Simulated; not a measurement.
# K3CuF6, revPBE: a self-consistent calculation at fixed positions

Program: an electronic-structure code (development build), plane waves with its own PAW datasets. The cell is a known structure type with other elements put in, at an estimated volume. It was generated, and needn't be a real material.

## Input

Lengths are in Å, energies in eV and positions fractional. Keys for the starting density, mixing and convergence are left out.

```yaml
crystal:
  lattice:
    - [0.0, 4.400362, 4.400362]
    - [4.400362, 0.0, 4.400362]
    - [4.400362, 4.400362, 0.0]
  atoms:
    - { symbol: K, position: [0.75, 0.75, 0.75] }
    - { symbol: K, position: [0.25, 0.25, 0.25] }
    - { symbol: K, position: [0.0, 0.0, 0.0] }
    - { symbol: Cu, position: [0.5, 0.5, 0.5] }
    - { symbol: F, position: [0.2965, 0.7035, 0.7035] }
    - { symbol: F, position: [0.7035, 0.2965, 0.7035] }
    - { symbol: F, position: [0.7035, 0.2965, 0.2965] }
    - { symbol: F, position: [0.2965, 0.7035, 0.2965] }
    - { symbol: F, position: [0.7035, 0.7035, 0.2965] }
    - { symbol: F, position: [0.2965, 0.2965, 0.7035] }
kpoints:
  mp_grid: { grid: [4, 4, 4], shift: [0.0, 0.0, 0.0] }
magnetization:
  spin_polarized: true
scf:
  occupations: { method: cold, width: 0.0272 }
hamiltonian:
  pseudopotentials: { kind: paw }
  xc: revpbe
basis:
  ecutwfc: 420
```

## Result

- Free energy: -16115.7087 eV per cell, -1611.5709 eV per atom (its zero depends on the PAW datasets)
- Energy extrapolated to zero smearing: -16115.7087 eV per cell
- Valence electrons: 88
- k-points at the start of the run: 8
- Spin: collinear
- Total spin moment of the cell: about 2.0 μB

Electrons near each atom are the smooth valence density's integral over a sphere (radii in Å: K 1.40, Cu 1.40, F 0.96). The spheres may overlap, only waves up to 11 Å⁻¹ are summed, and the values aren't ionic charges. The spin moments are the program's own, from other spheres that don't overlap.

| Atom | Electrons | Spin moment, μB |
|---|---|---|
| K 1 | 7.78 | 0.00 |
| K 2 | 7.78 | 0.00 |
| K 3 | 7.90 | 0.01 |
| Cu 4 | 21.04 | 1.18 |
| F 5 | 6.75 | 0.12 |
| F 6 | 6.75 | 0.12 |
| F 7 | 6.75 | 0.12 |
| F 8 | 6.75 | 0.12 |
| F 9 | 6.75 | 0.12 |
| F 10 | 6.75 | 0.12 |

Long-wave Fourier components of the smooth valence density, as its integral over the cell times exp(-iG·r), in electrons:

| h k l | d, Å | Re | Im |
|---|---|---|---|
| 0 0 1 | 5.081 | -21.1 | 0.00 |
| 0 1 0 | 5.081 | -21.1 | 0.00 |
| 1 0 0 | 5.081 | -21.1 | 0.00 |
| 1 1 1 | 5.081 | -21.1 | 0.00 |
| 0 1 1 | 4.400 | 24.6 | 0.00 |
| 1 0 1 | 4.400 | 24.6 | 0.00 |
| 1 1 0 | 4.400 | 24.6 | 0.00 |
| 0 1 -1 | 3.111 | 22.5 | 0.00 |
| 1 0 -1 | 3.111 | 22.5 | 0.00 |
| 1 1 2 | 3.111 | 22.5 | 0.00 |
| 1 -1 0 | 3.111 | 22.5 | 0.00 |
| 1 2 1 | 3.111 | 22.5 | 0.00 |
| 2 1 1 | 3.111 | 22.5 | 0.00 |
| 0 1 2 | 2.654 | -6.92 | 0.00 |

This state isn't known to be the ground state.
